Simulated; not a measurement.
# LiS2Rb2, PBE: a self-consistent calculation at fixed positions

Program: an electronic-structure code (development build), plane waves with its own PAW datasets. The cell is a crystal's, with a point defect. It was generated, and needn't be a real material.

## Input

Lengths are in Å, energies in eV and positions fractional. Keys for the starting density, mixing and convergence are left out.

```yaml
crystal:
  lattice:
    - [4.443546, -0.019674, -0.0175]
    - [-0.019674, 4.423543, -0.010859]
    - [-0.028699, -0.017809, 7.251734]
  atoms:
    - { symbol: Li, position: [0.995333, 0.998176, 0.993345] }
    - { symbol: S, position: [0.016995, 0.496726, 0.181732] }
    - { symbol: S, position: [0.49596, 0.995335, 0.816592] }
    - { symbol: Rb, position: [0.001068, 0.495874, 0.665632] }
    - { symbol: Rb, position: [0.502264, 0.001885, 0.333964] }
kpoints:
  mp_grid: { grid: [4, 4, 3], shift: [0.5, 0.5, 0.0] }
magnetization:
  spin_polarized: false
scf:
  occupations: { method: cold, width: 0.019 }
  lower_state_search: "off"
hamiltonian:
  pseudopotentials: { kind: paw }
  xc: pbe
basis:
  ecutwfc: 420
```

## Result

- Free energy: -8547.3913 eV per cell, -1709.4783 eV per atom (its zero depends on the PAW datasets)
- Energy extrapolated to zero smearing: -8547.3909 eV per cell
- Valence electrons: 33
- k-points at the start of the run: 24
- Spin: not polarised

Electrons near each atom are the smooth valence density's integral over a sphere (radii in Å: Li 1.40, S 1.32, Rb 1.40). The spheres may overlap, only waves up to 11 Å⁻¹ are summed, and the values aren't ionic charges.

| Atom | Electrons |
|---|---|
| Li 1 | 2.67 |
| S 2 | 5.16 |
| S 3 | 5.17 |
| Rb 4 | 7.48 |
| Rb 5 | 7.48 |

Long-wave Fourier components of the smooth valence density, as its integral over the cell times exp(-iG·r), in electrons:

| h k l | d, Å | Re | Im |
|---|---|---|---|
| 0 0 1 | 7.252 | -0.52 | 0.12 |
| 1 0 0 | 4.443 | 2.16 | -0.46 |
| 0 1 0 | 4.423 | 2.19 | -0.17 |
| 1 0 -1 | 3.802 | 2.24 | -2.67 |
| 0 1 -1 | 3.785 | 2.12 | 2.47 |
| 1 0 1 | 3.775 | 1.87 | 2.37 |
| 0 1 1 | 3.768 | 1.90 | -2.19 |
| 0 0 2 | 3.626 | -7.76 | 0.11 |
| 1 -1 0 | 3.149 | -12.7 | 0.57 |
| 1 1 0 | 3.121 | -12.6 | 0.19 |
| 1 -1 -1 | 2.890 | 3.75 | 0.03 |
| 1 -1 1 | 2.886 | 4.10 | 0.14 |
| 1 1 -1 | 2.876 | 3.44 | 0.02 |
| 1 1 1 | 2.857 | 4.36 | 0.15 |

This state isn't known to be the ground state.
